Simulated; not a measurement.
# BaRuPr2O5, a composed functional +U: a self-consistent calculation at fixed positions

Program: an electronic-structure code (development build), plane waves with its own PAW datasets. The cell is a slab in vacuum. It was generated, and needn't be a real material.

## Input

Lengths are in Å, energies in eV and positions fractional. Keys for the starting density, mixing and convergence are left out.

```yaml
crystal:
  lattice:
    - [6.757405, 0.0, 0.0]
    - [2.503119, 5.38998, 0.0]
    - [0.0, 0.0, 20.17936988]
  atoms:
    - { symbol: Ba, position: [0.092544, 0.991922, 0.49773249] }
    - { symbol: Ru, position: [0.183178, 0.470859, 0.57877773], spin: 2.0 }
    - { symbol: Pr, position: [0.725229, 0.686158, 0.53436782], spin: 2.0 }
    - { symbol: Pr, position: [0.46036, 0.288232, 0.44936567], spin: -2.0 }
    - { symbol: O, position: [0.44499, 0.095681, 0.55843358] }
    - { symbol: O, position: [0.441193, 0.572489, 0.54838532] }
    - { symbol: O, position: [0.698282, 0.891548, 0.42122227] }
    - { symbol: O, position: [0.723609, 0.39791, 0.42155715] }
    - { symbol: O, position: [0.09716, 0.472041, 0.48856991] }
kpoints:
  mp_grid: { grid: [3, 4, 1], shift: [0.5, 0.5, 0.0] }
magnetization:
  spin_polarized: true
scf:
  occupations: { method: fermi_dirac }
hamiltonian:
  pseudopotentials: { kind: paw }
  xc:
    exchange: { pbe: { weight: 1.0, kappa: 0.497, mu: 0.1604 } }
    correlation: pbe
  hubbard:
    sites:
      - { species: Pr, l: f, u_eff: 3.65 }
      - { species: Ru, l: d, u_eff: 0.83 }
    projectors: all-electron-ortho-atomic
efield:
  axis: 3
  dipole_correction: true
  amplitude: -0.144
basis:
  ecutwfc: 420
```

## Result

- Free energy: -28250.4697 eV per cell, -3138.9411 eV per atom (its zero depends on the PAW datasets)
- Energy extrapolated to zero smearing: -28250.4091 eV per cell
- Valence electrons: 82
- k-points at the start of the run: 6
- Spin: collinear
- Total spin moment of the cell: about 3.9 μB

Electrons near each atom are the smooth valence density's integral over a sphere (radii in Å: Ba 1.40, Ru 1.40, Pr 1.40, O 0.95). The spheres may overlap, only waves up to 11 Å⁻¹ are summed, and the values aren't ionic charges. The spin moments are the program's own, from other spheres that don't overlap.

| Atom | Electrons | Spin moment, μB |
|---|---|---|
| Ba 1 | 7.33 | 0.02 |
| Ru 2 | 15.06 | 1.29 |
| Pr 3 | 10.40 | 1.93 |
| Pr 4 | 10.53 | -1.78 |
| O 5 | 5.52 | 0.16 |
| O 6 | 5.57 | 0.15 |
| O 7 | 5.44 | 0.24 |
| O 8 | 5.45 | 0.28 |
| O 9 | 5.64 | 0.17 |

Long-wave Fourier components of the smooth valence density, as its integral over the cell times exp(-iG·r), in electrons:

| h k l | d, Å | Re | Im |
|---|---|---|---|
| 0 0 1 | 20.179 | -75.8 | 3.91 |
| 0 0 2 | 10.090 | 59.0 | -6.97 |
| 0 0 3 | 6.726 | -36.3 | 8.67 |
| 1 0 0 | 6.129 | -8.59 | -4.90 |
| 1 0 1 | 5.864 | 17.4 | 7.30 |
| 1 0 -1 | 5.864 | -1.87 | 2.00 |
| 0 1 0 | 5.390 | -18.4 | -3.97 |
| 1 1 0 | 5.304 | -15.6 | 14.3 |
| 1 0 2 | 5.238 | -21.6 | -8.17 |
| 1 0 -2 | 5.238 | 10.8 | 0.20 |
| 0 1 1 | 5.207 | 13.6 | -2.33 |
| 0 1 -1 | 5.207 | 19.7 | 9.03 |
| 1 1 1 | 5.130 | 12.3 | -17.5 |
| 1 1 -1 | 5.130 | 16.1 | -7.76 |

This state isn't known to be the ground state. An open f shell has many self-consistent states, and a run often ends in a higher one.
